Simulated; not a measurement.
# F10Hf2VNa, PBE: a self-consistent calculation at fixed positions

Program: an electronic-structure code (development build), plane waves with its own PAW datasets. The cell is a crystal's, with a point defect. It was generated, and needn't be a real material.

## Input

Lengths are in Å, energies in eV and positions fractional. Keys for the starting density, mixing and convergence are left out.

```yaml
crystal:
  lattice:
    - [4.471313, 3.308896, 0.018254]
    - [4.446686, -3.275723, -0.008462]
    - [3.326, -0.01506, -6.744517]
  atoms:
    - { symbol: F, position: [0.252229, 0.244241, 0.908942] }
    - { symbol: F, position: [0.696616, 0.766518, 0.120938] }
    - { symbol: Hf, position: [0.499788, 0.508892, 0.777951] }
    - { symbol: Hf, position: [0.516016, 0.49128, 0.222379] }
    - { symbol: V, position: [0.998791, 0.002368, 0.503833] }
    - { symbol: F, position: [0.496167, 0.478708, 0.506415] }
    - { symbol: F, position: [0.195752, 0.799726, 0.302783] }
    - { symbol: F, position: [0.783624, 0.176276, 0.317296] }
    - { symbol: F, position: [0.807036, 0.21474, 0.701453] }
    - { symbol: F, position: [0.327335, 0.661829, 0.999711] }
    - { symbol: F, position: [0.695937, 0.315419, 0.984925] }
    - { symbol: Na, position: [0.98261, 0.994836, 0.997529] }
    - { symbol: F, position: [0.254942, 0.286575, 0.329596] }
    - { symbol: F, position: [0.72351, 0.745044, 0.652548] }
kpoints:
  mp_grid: { grid: [4, 4, 3], shift: [0.0, 0.5, 0.0] }
magnetization:
  spin_polarized: false
scf:
  occupations: { method: fermi_dirac }
  lower_state_search: "off"
hamiltonian:
  pseudopotentials: { kind: paw }
  xc: pbe
basis:
  ecutwfc: 420
```

## Result

- Free energy: -43938.6175 eV per cell, -3138.4727 eV per atom (its zero depends on the PAW datasets)
- Energy extrapolated to zero smearing: -43938.3837 eV per cell
- Valence electrons: 144
- k-points at the start of the run: 24
- Spin: not polarised

Electrons near each atom are the smooth valence density's integral over a sphere (radii in Å: F 0.96, Hf 1.40, V 1.40, Na 1.40). The spheres may overlap, only waves up to 11 Å⁻¹ are summed, and the values aren't ionic charges.

| Atom | Electrons |
|---|---|
| F 1 | 6.73 |
| F 2 | 6.82 |
| Hf 3 | 24.70 |
| Hf 4 | 24.81 |
| V 5 | 12.16 |
| F 6 | 6.78 |
| F 7 | 6.74 |
| F 8 | 6.79 |
| F 9 | 6.77 |
| F 10 | 6.84 |
| F 11 | 6.83 |
| Na 12 | 8.70 |
| F 13 | 6.81 |
| F 14 | 6.82 |

Long-wave Fourier components of the smooth valence density, as its integral over the cell times exp(-iG·r), in electrons:

| h k l | d, Å | Re | Im |
|---|---|---|---|
| 0 0 1 | 6.748 | 7.92 | -6.00 |
| 1 0 0 | 5.110 | -34.4 | 8.89 |
| 0 1 0 | 5.059 | -31.8 | -6.92 |
| 1 0 1 | 4.753 | -18.8 | -2.81 |
| 0 1 1 | 4.750 | -8.56 | -0.96 |
| 1 1 1 | 4.397 | 5.06 | -5.09 |
| 1 1 0 | 4.001 | 69.5 | -0.39 |
| 1 0 -1 | 3.622 | -3.57 | -1.63 |
| 0 1 -1 | 3.587 | -10.8 | 3.67 |
| 1 1 2 | 3.432 | -17.8 | 8.47 |
| 0 0 2 | 3.374 | -17.3 | 3.93 |
| 1 -1 0 | 3.292 | 58.8 | 6.53 |
| 0 1 2 | 3.271 | 54.2 | 2.22 |
| 1 0 2 | 3.259 | 58.1 | -2.26 |

This state isn't known to be the ground state.
